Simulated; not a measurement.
# Mg2Se2, PBE: a self-consistent calculation at fixed positions

Program: an electronic-structure code (development build), plane waves with its own PAW datasets. The cell is strained, with displaced atoms. It was generated, and needn't be a real material.

## Input

Lengths are in Å, energies in eV and positions fractional. Keys for the starting density, mixing and convergence are left out.

```yaml
crystal:
  lattice:
    - [-2.693658, 0.001744, 2.621616]
    - [2.664077, -0.002493, 2.592035]
    - [-0.004238, 5.389914, -0.000749]
  atoms:
    - { symbol: Mg, position: [0.009123, 0.983534, 0.957455] }
    - { symbol: Mg, position: [0.460484, 0.479341, 0.501146] }
    - { symbol: Se, position: [0.026961, 0.01906, 0.50507] }
    - { symbol: Se, position: [0.541016, 0.480341, 0.989731] }
kpoints:
  mp_grid: { grid: [5, 5, 4], shift: [0.0, 0.5, 0.0] }
magnetization:
  spin_polarized: false
scf:
  occupations: { method: fermi_dirac }
  lower_state_search: "off"
hamiltonian:
  pseudopotentials: { kind: paw }
  xc: pbe
basis:
  ecutwfc: 420
```

## Result

- Free energy: -14790.0931 eV per cell, -3697.5233 eV per atom (its zero depends on the PAW datasets)
- Energy extrapolated to zero smearing: -14790.0931 eV per cell
- Valence electrons: 52
- k-points at the start of the run: 51
- Spin: not polarised

Electrons near each atom are the smooth valence density's integral over a sphere (radii in Å: Mg 1.40, Se 1.40). The spheres may overlap, only waves up to 11 Å⁻¹ are summed, and the values aren't ionic charges.

| Atom | Electrons |
|---|---|
| Mg 1 | 9.11 |
| Mg 2 | 9.12 |
| Se 3 | 15.34 |
| Se 4 | 15.28 |

Long-wave Fourier components of the smooth valence density, as its integral over the cell times exp(-iG·r), in electrons:

| h k l | d, Å | Re | Im |
|---|---|---|---|
| 0 0 1 | 5.390 | -0.33 | 3.73 |
| 1 0 0 | 3.757 | 0.47 | -1.30 |
| 0 1 0 | 3.716 | 0.04 | -3.23 |
| 1 0 1 | 3.084 | -7.98 | 7.67 |
| 1 0 -1 | 3.081 | -7.97 | 4.64 |
| 0 1 -1 | 3.061 | -8.09 | 0.13 |
| 0 1 1 | 3.057 | -8.19 | 3.11 |
| 0 0 2 | 2.695 | 32.7 | 4.00 |
| 1 -1 0 | 2.679 | 32.8 | -4.52 |
| 1 1 0 | 2.607 | 32.0 | -1.37 |
| 1 -1 1 | 2.400 | -0.43 | -2.09 |
| 1 -1 -1 | 2.397 | -1.45 | -7.30 |
| 1 1 -1 | 2.347 | 0.42 | -3.29 |
| 1 1 1 | 2.346 | 0.57 | 1.94 |

This state isn't known to be the ground state.
